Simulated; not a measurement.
# K4HgP2, PBE: a self-consistent calculation at fixed positions

Program: an electronic-structure code (development build), plane waves with its own PAW datasets. The cell is strained, with displaced atoms. It was generated, and needn't be a real material.

## Input

Lengths are in Å, energies in eV and positions fractional. Keys for the starting density, mixing and convergence are left out.

```yaml
crystal:
  lattice:
    - [2.857997, 5.047369, -0.018511]
    - [-2.971954, 5.113162, -0.108915]
    - [0.181337, -3.503497, 9.244743]
  atoms:
    - { symbol: K, position: [0.405914, 0.373651, 0.14689] }
    - { symbol: K, position: [0.544514, 0.612861, 0.811165] }
    - { symbol: Hg, position: [0.992948, 0.012999, 0.995045] }
    - { symbol: P, position: [0.074457, 0.095751, 0.295689] }
    - { symbol: P, position: [0.917862, 0.904057, 0.722652] }
    - { symbol: K, position: [0.206644, 0.262668, 0.631815] }
    - { symbol: K, position: [0.821047, 0.77333, 0.365644] }
kpoints:
  mp_grid: { grid: [4, 4, 2], shift: [0.0, 0.0, 0.5] }
magnetization:
  spin_polarized: false
scf:
  occupations: { method: gaussian, width: 0.1877 }
  lower_state_search: "off"
hamiltonian:
  pseudopotentials: { kind: paw }
  xc: pbe
basis:
  ecutwfc: 420
```

## Result

- Free energy: -21477.9259 eV per cell, -3068.2751 eV per atom (its zero depends on the PAW datasets)
- Energy extrapolated to zero smearing: -21477.9259 eV per cell
- Valence electrons: 66
- k-points at the start of the run: 16
- Spin: not polarised

Electrons near each atom are the smooth valence density's integral over a sphere (radii in Å: K 1.40, Hg 1.40, P 1.39). The spheres may overlap, only waves up to 11 Å⁻¹ are summed, and the values aren't ionic charges.

| Atom | Electrons |
|---|---|
| K 1 | 7.82 |
| K 2 | 7.84 |
| Hg 3 | 18.57 |
| P 4 | 4.17 |
| P 5 | 4.29 |
| K 6 | 7.85 |
| K 7 | 7.83 |

Long-wave Fourier components of the smooth valence density, as its integral over the cell times exp(-iG·r), in electrons:

| h k l | d, Å | Re | Im |
|---|---|---|---|
| 0 0 1 | 9.197 | 13.7 | 1.63 |
| 1 1 -1 | 5.016 | 18.3 | -2.19 |
| 0 1 0 | 4.983 | 13.1 | -1.84 |
| 1 0 0 | 4.939 | 15.6 | -1.46 |
| 0 1 -1 | 4.848 | 11.8 | -0.73 |
| 1 1 0 | 4.728 | 12.3 | 2.95 |
| 1 0 -1 | 4.685 | 4.54 | 1.50 |
| 0 0 2 | 4.598 | 1.61 | -0.05 |
| 1 1 -2 | 4.138 | 3.72 | -2.70 |
| 1 0 1 | 4.080 | 7.19 | -2.07 |
| 0 1 1 | 4.027 | 7.93 | -3.52 |
| 0 1 -2 | 3.822 | 32.3 | -6.83 |
| 1 1 1 | 3.692 | 31.0 | 1.84 |
| 1 0 -2 | 3.682 | 29.5 | -3.12 |

This state isn't known to be the ground state.
